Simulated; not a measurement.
# Si2Fe2O6, r2SCAN: a self-consistent calculation at fixed positions

Program: an electronic-structure code (development build), plane waves with its own PAW datasets. The cell is a known structure type with other elements put in, then strained and with its atoms displaced. It was generated, and needn't be a real material.

## Input

Lengths are in Å, energies in eV and positions fractional. Keys for the starting density, mixing and convergence are left out.

```yaml
crystal:
  lattice:
    - [2.485906, 4.379792, 0.000661]
    - [-2.497617, 4.386553, 0.012339]
    - [-0.008292, -2.914276, 5.237859]
  atoms:
    - { symbol: Si, position: [0.276132, 0.25573, 0.748942] }
    - { symbol: Si, position: [0.770348, 0.72601, 0.240676] }
    - { symbol: Fe, position: [0.989677, 0.001566, 0.035754] }
    - { symbol: Fe, position: [0.449562, 0.499988, 0.471623] }
    - { symbol: O, position: [0.529106, 0.941963, 0.725837] }
    - { symbol: O, position: [0.267601, 0.546218, 0.763207] }
    - { symbol: O, position: [0.920739, 0.27583, 0.736145] }
    - { symbol: O, position: [0.426456, 0.053653, 0.25389] }
    - { symbol: O, position: [0.770032, 0.446133, 0.296502] }
    - { symbol: O, position: [0.027615, 0.813049, 0.251868] }
kpoints:
  mp_grid: { grid: [4, 4, 4], shift: [0.0, 0.5, 0.0] }
magnetization:
  spin_polarized: false
scf:
  occupations: { method: fermi_dirac }
  lower_state_search: "off"
hamiltonian:
  pseudopotentials: { kind: paw }
  xc: r2scan
basis:
  ecutwfc: 500
```

## Result

- Free energy: -13658.6646 eV per cell, -1365.8665 eV per atom (its zero depends on the PAW datasets)
- Energy extrapolated to zero smearing: -13658.6632 eV per cell
- Valence electrons: 76
- k-points at the start of the run: 32
- Spin: not polarised

Electrons near each atom are the smooth valence density's integral over a sphere (radii in Å: Si 1.40, Fe 1.40, O 0.95). The spheres may overlap, only waves up to 11 Å⁻¹ are summed, and the values aren't ionic charges.

| Atom | Electrons |
|---|---|
| Si 1 | 7.93 |
| Si 2 | 6.39 |
| Fe 3 | 15.61 |
| Fe 4 | 15.30 |
| O 5 | 5.95 |
| O 6 | 5.98 |
| O 7 | 5.70 |
| O 8 | 5.77 |
| O 9 | 5.82 |
| O 10 | 5.95 |

Long-wave Fourier components of the smooth valence density, as the integral over the cell of the density times exp(-iG·r), in electrons:

| h k l | d, Å | Re | Im |
|---|---|---|---|
| 0 0 1 | 5.242 | -2.70 | -5.27 |
| 1 1 -1 | 4.219 | 0.57 | 4.25 |
| 0 1 0 | 4.187 | 0.78 | -0.66 |
| 1 0 0 | 4.170 | 0.55 | -3.05 |
| 1 1 0 | 3.833 | 19.1 | 2.54 |
| 1 0 -1 | 3.795 | 18.5 | 5.82 |
| 0 1 -1 | 3.789 | 18.8 | 4.29 |
| 1 1 -2 | 2.922 | 24.2 | 4.27 |
| 0 1 1 | 2.921 | 26.5 | -2.59 |
| 1 0 1 | 2.906 | 25.6 | -0.42 |
| 0 0 2 | 2.621 | -5.85 | 0.29 |
| 1 1 1 | 2.559 | 1.37 | -4.95 |
| 1 0 -2 | 2.547 | -0.45 | 5.44 |
| 0 1 -2 | 2.540 | -1.81 | 11.7 |

This state isn't known to be the ground state. Spin polarisation was switched off, and a magnetic state may lie much lower.
